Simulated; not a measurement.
# Lu2N8Cr2, PBE with spin-orbit coupling: a self-consistent calculation at fixed positions

Program: an electronic-structure code (development build), plane waves with its own PAW datasets. The cell is a known structure type with other elements put in, at an estimated volume. It was generated, and needn't be a real material.

## Input

Lengths are in Å, energies in eV and positions fractional. Keys for the starting density, mixing and convergence are left out.

```yaml
crystal:
  lattice:
    - [-3.44524, 3.44524, 3.038503]
    - [3.44524, -3.44524, 3.038503]
    - [3.44524, 3.44524, -3.038503]
  atoms:
    - { symbol: Lu, position: [0.0, 0.0, 0.0] }
    - { symbol: Lu, position: [0.75, 0.25, 0.5] }
    - { symbol: "N", position: [0.511, 0.331, 0.18] }
    - { symbol: "N", position: [0.081, 0.401, 0.32] }
    - { symbol: "N", position: [0.151, 0.331, 0.82] }
    - { symbol: "N", position: [0.081, 0.761, 0.68] }
    - { symbol: "N", position: [0.239, 0.919, 0.32] }
    - { symbol: "N", position: [0.669, 0.489, 0.82] }
    - { symbol: "N", position: [0.599, 0.919, 0.68] }
    - { symbol: "N", position: [0.669, 0.849, 0.18] }
    - { symbol: Cr, position: [0.5, 0.5, 0.0] }
    - { symbol: Cr, position: [0.25, 0.75, 0.5] }
kpoints:
  mp_grid: { grid: [4, 4, 4], shift: [0.5, 0.5, 0.5] }
magnetization:
  noncollinear: true
  spin_orbit: true
scf:
  occupations: { method: fermi_dirac }
hamiltonian:
  pseudopotentials: { kind: paw_fr }
  xc: pbe
basis:
  ecutwfc: 420
```

## Result

- Free energy: -39323.6022 eV per cell, -3276.9668 eV per atom (its zero depends on the PAW datasets)
- Energy extrapolated to zero smearing: -39323.4790 eV per cell
- Valence electrons: 118
- k-points at the start of the run: 11
- Spin: spinor wavefunctions, with every site's spin moment under 0.01 μB

Electrons near each atom are the smooth valence density's integral over a sphere (radii in Å: Lu 1.40, N 1.02, Cr 1.40). The spheres may overlap, only waves up to 11 Å⁻¹ are summed, and the values aren't ionic charges.

| Atom | Electrons |
|---|---|
| Lu 1 | 23.22 |
| Lu 2 | 23.22 |
| N 3 | 4.98 |
| N 4 | 4.98 |
| N 5 | 4.98 |
| N 6 | 4.98 |
| N 7 | 4.98 |
| N 8 | 4.98 |
| N 9 | 4.98 |
| N 10 | 4.98 |
| Cr 11 | 17.27 |
| Cr 12 | 17.27 |

Long-wave Fourier components of the smooth valence density, as its integral over the cell times exp(-iG·r), in electrons:

| h k l | d, Å | Re | Im |
|---|---|---|---|
| 0 1 0 | 4.558 | 7.62 | -7.62 |
| 0 1 -1 | 4.558 | 7.62 | 7.62 |
| 1 0 0 | 4.558 | 7.62 | 7.62 |
| 1 0 -1 | 4.558 | 7.62 | -7.62 |
| 1 -1 1 | 3.445 | 62.6 | 0.00 |
| 1 -1 -1 | 3.445 | 62.6 | 0.00 |
| 2 -1 -1 | 2.748 | 2.33 | 2.33 |
| 0 1 1 | 2.748 | 2.33 | 2.33 |
| 0 1 -2 | 2.748 | 2.33 | -2.33 |
| 1 0 1 | 2.748 | 2.33 | -2.33 |
| 1 0 -2 | 2.748 | 2.33 | 2.33 |
| 1 -2 0 | 2.748 | 2.33 | -2.33 |
| 1 -2 1 | 2.748 | 2.33 | 2.33 |
| 2 -1 0 | 2.748 | 2.33 | -2.33 |

This state isn't known to be the ground state.
